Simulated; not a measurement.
# Fe2As4Ce2, r2SCAN: a self-consistent calculation at fixed positions

Program: an electronic-structure code (development build), plane waves with its own PAW datasets. The cell is a known structure type with other elements put in, then strained and with its atoms displaced. It was generated, and needn't be a real material.

## Input

Lengths are in Å, energies in eV and positions fractional. Keys for the starting density, mixing and convergence are left out.

```yaml
crystal:
  lattice:
    - [4.005419, -0.071892, 0.019912]
    - [-0.071892, 4.089171, 0.099769]
    - [0.0514, 0.257545, 10.184403]
  atoms:
    - { symbol: Fe, position: [0.747515, 0.321015, 0.967976] }
    - { symbol: Fe, position: [0.226911, 0.737253, 0.052659] }
    - { symbol: As, position: [0.331261, 0.239434, 0.172614] }
    - { symbol: As, position: [0.775616, 0.743975, 0.806768] }
    - { symbol: Ce, position: [0.263686, 0.255429, 0.751713] }
    - { symbol: Ce, position: [0.751024, 0.787752, 0.253755] }
    - { symbol: As, position: [0.662504, 0.34443, 0.515971] }
    - { symbol: As, position: [0.293013, 0.737365, 0.495154] }
kpoints:
  mp_grid: { grid: [5, 5, 2], shift: [0.0, 0.0, 0.5] }
magnetization:
  spin_polarized: false
scf:
  occupations: { method: methfessel_paxton, width: 0.0167 }
  lower_state_search: standard
hamiltonian:
  pseudopotentials: { kind: paw }
  xc: r2scan
basis:
  ecutwfc: 500
```

## Result

- Free energy: -41611.1714 eV per cell, -5201.3964 eV per atom (its zero depends on the PAW datasets)
- Energy extrapolated to zero smearing: -41611.1714 eV per cell
- Valence electrons: 116
- k-points at the start of the run: 25
- Spin: not polarised

Electrons near each atom are the smooth valence density's integral over a sphere (radii in Å: Fe 1.40, As 1.40, Ce 1.40). The spheres may overlap, only waves up to 11 Å⁻¹ are summed, and the values aren't ionic charges.

| Atom | Electrons |
|---|---|
| Fe 1 | 15.51 |
| Fe 2 | 15.58 |
| As 3 | 14.39 |
| As 4 | 14.28 |
| Ce 5 | 9.38 |
| Ce 6 | 9.41 |
| As 7 | 14.22 |
| As 8 | 14.20 |

Long-wave Fourier components of the smooth valence density, as its integral over the cell times exp(-iG·r), in electrons:

| h k l | d, Å | Re | Im |
|---|---|---|---|
| 0 0 1 | 10.175 | 12.8 | -0.16 |
| 0 0 2 | 5.087 | 15.9 | -6.57 |
| 0 1 0 | 4.083 | -12.7 | 3.13 |
| 1 0 0 | 4.003 | -12.1 | 0.20 |
| 0 1 1 | 3.857 | 0.51 | -7.04 |
| 1 0 1 | 3.740 | -6.47 | 5.95 |
| 0 1 -1 | 3.726 | 1.80 | 1.45 |
| 1 0 -1 | 3.711 | 23.6 | -4.01 |
| 0 0 3 | 3.392 | -24.7 | -5.15 |
| 0 1 2 | 3.265 | -19.8 | -1.69 |
| 1 0 2 | 3.163 | -28.7 | 2.80 |
| 1 0 -2 | 3.129 | 18.9 | -7.34 |
| 0 1 -2 | 3.110 | -6.78 | 0.60 |
| 1 -1 0 | 2.911 | -8.37 | -18.0 |

This state isn't known to be the ground state.
